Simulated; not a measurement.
# Ge4, r2SCAN: a self-consistent calculation at fixed positions

Program: an electronic-structure code (development build), plane waves with its own PAW datasets. The cell is a known structure type with other elements put in, at an estimated volume, with no exact symmetry. It was generated, and needn't be a real material.

## Input

Lengths are in Å, energies in eV and positions fractional. Keys for the starting density, mixing and convergence are left out.

```yaml
crystal:
  lattice:
    - [4.37303652, -0.04822678, -0.07935637]
    - [-0.04822678, 4.29831815, -0.11644042]
    - [-0.07609953, -0.11166113, 4.11215059]
  atoms:
    - { symbol: Ge, position: [0.009432, 0.54985, 0.473565] }
    - { symbol: Ge, position: [0.513215, 0.034885, 0.497478] }
    - { symbol: Ge, position: [0.989489, 0.972632, 0.978364] }
    - { symbol: Ge, position: [0.486911, 0.542705, 0.021113] }
kpoints:
  mp_grid: { grid: [4, 4, 5], shift: [0.5, 0.0, 0.5] }
magnetization:
  spin_polarized: false
scf:
  occupations: { method: fermi_dirac }
  lower_state_search: "off"
hamiltonian:
  pseudopotentials: { kind: paw }
  xc: r2scan
basis:
  ecutwfc: 500
```

## Result

- Free energy: -17209.3424 eV per cell, -4302.3356 eV per atom (its zero depends on the PAW datasets)
- Energy extrapolated to zero smearing: -17209.3162 eV per cell
- Valence electrons: 56
- k-points at the start of the run: 40
- Spin: not polarised

Electrons near each atom are the smooth valence density's integral over a sphere (radii in Å: Ge 1.40). The spheres may overlap, only waves up to 11 Å⁻¹ are summed, and the values aren't ionic charges.

| Atom | Electrons |
|---|---|
| Ge 1 | 12.74 |
| Ge 2 | 12.69 |
| Ge 3 | 12.76 |
| Ge 4 | 12.70 |

Long-wave Fourier components of the smooth valence density, as its integral over the cell times exp(-iG·r), in electrons:

| h k l | d, Å | Re | Im |
|---|---|---|---|
| 1 0 0 | 4.370 | 0.05 | 0.09 |
| 0 1 0 | 4.293 | 0.52 | 5.98 |
| 0 0 1 | 4.106 | -0.04 | -1.99 |
| 1 -1 0 | 3.099 | -0.23 | -1.46 |
| 0 1 -1 | 3.052 | -0.73 | -0.56 |
| 1 0 -1 | 3.050 | 0.40 | -1.54 |
| 1 1 0 | 3.027 | 0.67 | 6.90 |
| 1 0 1 | 2.938 | -0.16 | 0.73 |
| 0 1 1 | 2.889 | 0.41 | 7.05 |
| 1 1 -1 | 2.515 | 32.8 | -6.70 |
| 1 -1 1 | 2.489 | 33.2 | 6.89 |
| 1 -1 -1 | 2.458 | 32.6 | 3.67 |
| 1 1 1 | 2.364 | 31.5 | -3.59 |
| 2 0 0 | 2.185 | 30.9 | 0.10 |

This state isn't known to be the ground state.
